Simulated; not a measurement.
# Sb2Te2Pb, HSE06: a self-consistent calculation at fixed positions

Program: an electronic-structure code (development build), plane waves with its own PAW datasets. The cell is a crystal's, with a point defect. It was generated, and needn't be a real material.

## Input

Lengths are in Å, energies in eV and positions fractional. Keys for the starting density, mixing and convergence are left out.

```yaml
crystal:
  lattice:
    - [2.179645, 3.627495, -0.08172]
    - [-2.022126, 3.536551, -0.142952]
    - [0.093286, -2.696868, 9.957506]
  atoms:
    - { symbol: Sb, position: [0.373487, 0.362744, 0.191575] }
    - { symbol: Sb, position: [0.598197, 0.568803, 0.823279] }
    - { symbol: Te, position: [0.834411, 0.812125, 0.318891] }
    - { symbol: Te, position: [0.150796, 0.222172, 0.601859] }
    - { symbol: Pb, position: [0.037565, 0.919232, 0.002829] }
kpoints:
  mp_grid: { grid: [4, 4, 1], shift: [0, 0, 0] }
magnetization:
  spin_polarized: false
scf:
  occupations: { method: fermi_dirac }
hamiltonian:
  pseudopotentials: { kind: paw }
  xc: hse06
basis:
  ecutwfc: 420
```

## Result

The hybrid ran on the mesh above. Its free energy and density were then corrected to a 5×5×2 mesh, by adding the change that a PBE run showed between the two meshes.

- Free energy: -38853.5701 eV per cell, -7770.7140 eV per atom (its zero depends on the PAW datasets)
- Valence electrons: 76
- k-points at the start of the run: 10
- Spin: not polarised

Electrons near each atom are the smooth valence density's integral over a sphere (radii in Å: Sb 1.40, Te 1.40, Pb 1.40). The spheres may overlap, only waves up to 11 Å⁻¹ are summed, and the values aren't ionic charges.

| Atom | Electrons |
|---|---|
| Sb 1 | 13.35 |
| Sb 2 | 12.97 |
| Te 3 | 14.28 |
| Te 4 | 13.91 |
| Pb 5 | 12.14 |

Long-wave Fourier components of the smooth valence density, as its integral over the cell times exp(-iG·r), in electrons:

| h k l | d, Å | Re | Im |
|---|---|---|---|
| 0 0 1 | 9.864 | 5.93 | -5.37 |
| 0 0 2 | 4.932 | -9.85 | -1.48 |
| 1 0 0 | 3.662 | 5.09 | -2.91 |
| 1 0 -1 | 3.587 | -6.60 | 3.13 |
| 1 1 -1 | 3.575 | -10.4 | -1.90 |
| 0 1 0 | 3.501 | -2.04 | 0.24 |
| 0 1 -1 | 3.499 | -6.33 | 12.2 |
| 1 1 0 | 3.425 | -1.38 | 4.32 |
| 1 1 -2 | 3.301 | 7.59 | -13.3 |
| 1 0 1 | 3.297 | -3.21 | -1.03 |
| 0 0 3 | 3.288 | 3.50 | 14.3 |
| 1 0 -2 | 3.140 | 37.9 | -4.32 |
| 0 1 1 | 3.131 | 2.10 | 2.51 |
| 0 1 -2 | 3.126 | 37.8 | -0.28 |

This state isn't known to be the ground state.
